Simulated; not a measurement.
# Sn2Ta6, r2SCANh: a self-consistent calculation at fixed positions

Program: an electronic-structure code (development build), plane waves with its own PAW datasets. The cell matches entry 4123983 of the Crystallography Open Database, at 1.006 times its volume per atom.

## Input

Lengths are in Å, energies in eV and positions fractional. Keys for the starting density, mixing and convergence are left out.

```yaml
crystal:
  lattice:
    - [5.287295, 0.0, 0.0]
    - [0.0, 5.287295, 0.0]
    - [0.0, 0.0, 5.287295]
  atoms:
    - { symbol: Sn, position: [0.0, 0.0, 0.0] }
    - { symbol: Sn, position: [0.5, 0.5, 0.5] }
    - { symbol: Ta, position: [0.25, 0.0, 0.5] }
    - { symbol: Ta, position: [0.5, 0.75, 0.0] }
    - { symbol: Ta, position: [0.75, 0.0, 0.5] }
    - { symbol: Ta, position: [0.5, 0.25, 0.0] }
    - { symbol: Ta, position: [0.0, 0.5, 0.75] }
    - { symbol: Ta, position: [0.0, 0.5, 0.25] }
kpoints:
  mp_grid: { grid: [2, 2, 2], shift: [0, 0, 0] }
magnetization:
  spin_polarized: false
scf:
  occupations: { method: fermi_dirac, width: 0.0234 }
hamiltonian:
  pseudopotentials: { kind: paw }
  xc: r2scanh
basis:
  ecutwfc: 500
```

## Result

The hybrid ran on the mesh above. Its free energy and density were then corrected to a 4×4×4 mesh, by adding the change that an r2SCAN run showed between the two meshes.

- Free energy: -71733.4732 eV per cell, -8966.6841 eV per atom (its zero depends on the PAW datasets)
- Valence electrons: 106
- k-points at the start of the run: 4
- Spin: not polarised

Electrons near each atom are the smooth valence density's integral over a sphere (radii in Å: Sn 1.40, Ta 1.40). The spheres may overlap, only waves up to 11 Å⁻¹ are summed, and the values aren't ionic charges.

| Atom | Electrons |
|---|---|
| Sn 1 | 12.62 |
| Sn 2 | 12.62 |
| Ta 3 | 11.27 |
| Ta 4 | 11.27 |
| Ta 5 | 11.27 |
| Ta 6 | 11.27 |
| Ta 7 | 11.27 |
| Ta 8 | 11.27 |

Long-wave Fourier components of the smooth valence density, as its integral over the cell times exp(-iG·r), in electrons:

| h k l | d, Å | Re | Im |
|---|---|---|---|
| 0 1 1 | 3.739 | 2.80 | 0.00 |
| 0 1 -1 | 3.739 | 2.80 | 0.00 |
| 1 0 1 | 3.739 | 2.80 | 0.00 |
| 1 0 -1 | 3.739 | 2.80 | 0.00 |
| 1 1 0 | 3.739 | 2.80 | 0.00 |
| 1 -1 0 | 3.739 | 2.80 | 0.00 |
| 0 0 2 | 2.644 | 25.8 | 0.00 |
| 0 2 0 | 2.644 | 25.8 | 0.00 |
| 2 0 0 | 2.644 | 25.8 | 0.00 |
| 0 1 2 | 2.365 | 18.5 | 0.00 |
| 0 1 -2 | 2.365 | 18.5 | 0.00 |
| 0 2 1 | 2.365 | -18.5 | 0.00 |
| 0 2 -1 | 2.365 | -18.5 | 0.00 |
| 1 0 2 | 2.365 | -18.5 | 0.00 |

This state isn't known to be the ground state.
